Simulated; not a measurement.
# SiC2H4, PBE: a self-consistent calculation at fixed positions

Program: an electronic-structure code (development build), plane waves with its own PAW datasets. The system is an isolated atom, molecule or cluster in a periodic box.

## Input

Lengths are in Å, energies in eV and positions fractional. Keys for the starting density, mixing and convergence are left out.

```yaml
crystal:
  lattice:
    - [15.377116, 0.0, 0.0]
    - [0.0, 13.973469, 0.0]
    - [0.0, 0.0, 13.136236]
  atoms:
    - { symbol: Si, position: [0.504704523, 0.498493164, 0.506476642] }
    - { symbol: C, position: [0.601539538, 0.550594132, 0.539508833] }
    - { symbol: C, position: [0.410040801, 0.447579643, 0.473766307] }
    - { symbol: H, position: [0.648689626, 0.536500635, 0.493192509] }
    - { symbol: H, position: [0.594599219, 0.613400206, 0.588760419] }
    - { symbol: H, position: [0.419822874, 0.386599794, 0.411239581] }
    - { symbol: H, position: [0.351310374, 0.463230654, 0.511693136] }
kpoints:
  mp_grid: { grid: [1, 1, 1], shift: [0.0, 0.0, 0.0] }
magnetization:
  spin_polarized: false
scf:
  occupations: { method: methfessel_paxton, width: 0.0149 }
  lower_state_search: "off"
hamiltonian:
  pseudopotentials: { kind: paw }
  xc: pbe
basis:
  ecutwfc: 420
```

## Result

- Free energy: -1196.3141 eV per cell, -170.9020 eV per atom (its zero depends on the PAW datasets)
- Energy extrapolated to zero smearing: -1196.3141 eV per cell
- Valence electrons: 16
- k-points at the start of the run: 1
- Spin: not polarised

Electrons near each atom are the smooth valence density's integral over a sphere (radii in Å: Si 1.40, C 1.06, H 0.66). The spheres may overlap, only waves up to 11 Å⁻¹ are summed, and the values aren't ionic charges.

| Atom | Electrons |
|---|---|
| Si 1 | 4.05 |
| C 2 | 4.41 |
| C 3 | 4.26 |
| H 4 | 1.02 |
| H 5 | 0.83 |
| H 6 | 0.72 |
| H 7 | 0.88 |

Long-wave Fourier components of the smooth valence density, as its integral over the cell times exp(-iG·r), in electrons:

| h k l | d, Å | Re | Im |
|---|---|---|---|
| 1 0 0 | 15.377 | -13.1 | 0.44 |
| 0 1 0 | 13.973 | -14.5 | -0.08 |
| 0 0 1 | 13.136 | -14.9 | 0.52 |
| 1 1 0 | 10.341 | 9.45 | -0.26 |
| 1 -1 0 | 10.341 | 14.3 | -0.56 |
| 1 0 1 | 9.988 | 10.7 | -0.73 |
| 1 0 -1 | 9.988 | 13.6 | 0.01 |
| 0 1 1 | 9.571 | 12.6 | -0.39 |
| 0 1 -1 | 9.571 | 14.6 | 0.58 |
| 1 1 1 | 8.126 | -6.79 | 0.44 |
| 1 1 -1 | 8.126 | -10.9 | -0.07 |
| 1 -1 1 | 8.126 | -12.9 | 0.94 |
| 1 -1 -1 | 8.126 | -13.8 | 0.04 |
| 2 0 0 | 7.689 | 6.09 | -0.46 |

This state isn't known to be the ground state.
